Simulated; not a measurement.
# F8Ba2Cu2, PBE +U: a self-consistent calculation at fixed positions

Program: an electronic-structure code (development build), plane waves with its own PAW datasets. The cell is strained, with displaced atoms. It was generated, and needn't be a real material.

## Input

Lengths are in Å, energies in eV and positions fractional. Keys for the starting density, mixing and convergence are left out.

```yaml
crystal:
  lattice:
    - [4.603393, 0.019478, -0.024533]
    - [2.271296, -7.178414, -0.073772]
    - [0.030425, -0.048871, -5.686715]
  atoms:
    - { symbol: F, position: [0.944551, 0.138691, 0.94036] }
    - { symbol: F, position: [0.050871, 0.846704, 0.469497] }
    - { symbol: F, position: [0.526165, 0.039747, 0.667248] }
    - { symbol: F, position: [0.506076, 0.945294, 0.145455] }
    - { symbol: F, position: [0.295243, 0.388495, 0.730732] }
    - { symbol: F, position: [0.668831, 0.607235, 0.256653] }
    - { symbol: F, position: [0.395854, 0.302564, 0.22746] }
    - { symbol: F, position: [0.739714, 0.6299, 0.765241] }
    - { symbol: Ba, position: [0.19957, 0.72717, 0.00536] }
    - { symbol: Ba, position: [0.863252, 0.266912, 0.42537] }
    - { symbol: Cu, position: [0.381394, 0.188465, 0.960881], spin: 1.0 }
    - { symbol: Cu, position: [0.56425, 0.807419, 0.464936], spin: -1.0 }
kpoints:
  mp_grid: { grid: [4, 3, 3], shift: [0.0, 0.0, 0.5] }
magnetization:
  spin_polarized: true
scf:
  occupations: { method: fermi_dirac }
hamiltonian:
  pseudopotentials: { kind: paw }
  xc: pbe
  hubbard:
    projectors: all-electron-ortho-atomic
    sites: [{ species: Cu, l: d, u_eff: 3.91 }]
basis:
  ecutwfc: 420
```

## Result

- Free energy: -31624.1415 eV per cell, -2635.3451 eV per atom (its zero depends on the PAW datasets)
- Energy extrapolated to zero smearing: -31624.1402 eV per cell
- Valence electrons: 114
- k-points at the start of the run: 19
- Spin: collinear
- Total spin moment of the cell: about 0.0 μB

Electrons near each atom are the smooth valence density's integral over a sphere (radii in Å: F 0.96, Ba 1.40, Cu 1.40). The spheres may overlap, only waves up to 11 Å⁻¹ are summed, and the values aren't ionic charges. The spin moments are the program's own, from other spheres that don't overlap.

| Atom | Electrons | Spin moment, μB |
|---|---|---|
| F 1 | 6.68 | 0.00 |
| F 2 | 6.66 | 0.00 |
| F 3 | 6.68 | -0.01 |
| F 4 | 6.71 | 0.00 |
| F 5 | 6.68 | 0.07 |
| F 6 | 6.73 | -0.06 |
| F 7 | 6.79 | 0.05 |
| F 8 | 6.66 | -0.07 |
| Ba 9 | 7.33 | 0.00 |
| Ba 10 | 7.33 | 0.00 |
| Cu 11 | 19.03 | 0.72 |
| Cu 12 | 18.42 | -0.72 |

Long-wave Fourier components of the smooth valence density, as the integral over the cell of the density times exp(-iG·r), in electrons:

| h k l | d, Å | Re | Im |
|---|---|---|---|
| 0 1 0 | 7.187 | 14.9 | -0.49 |
| 0 0 1 | 5.686 | 1.57 | -1.12 |
| 0 1 1 | 4.497 | 8.97 | -26.8 |
| 0 1 -1 | 4.422 | -6.94 | -26.2 |
| 1 0 0 | 4.395 | -32.2 | -2.35 |
| 1 1 0 | 4.373 | -28.1 | -4.25 |
| 0 2 0 | 3.594 | -27.5 | -2.54 |
| 1 1 1 | 3.493 | -11.2 | 7.80 |
| 1 0 1 | 3.486 | 4.92 | -13.9 |
| 1 0 -1 | 3.469 | -4.52 | -24.0 |
| 1 1 -1 | 3.441 | 5.59 | 18.4 |
| 1 -1 0 | 3.334 | 10.6 | -1.75 |
| 1 2 0 | 3.305 | 14.4 | 3.80 |
| 0 2 1 | 3.062 | 11.7 | -22.0 |

This state isn't known to be the ground state.
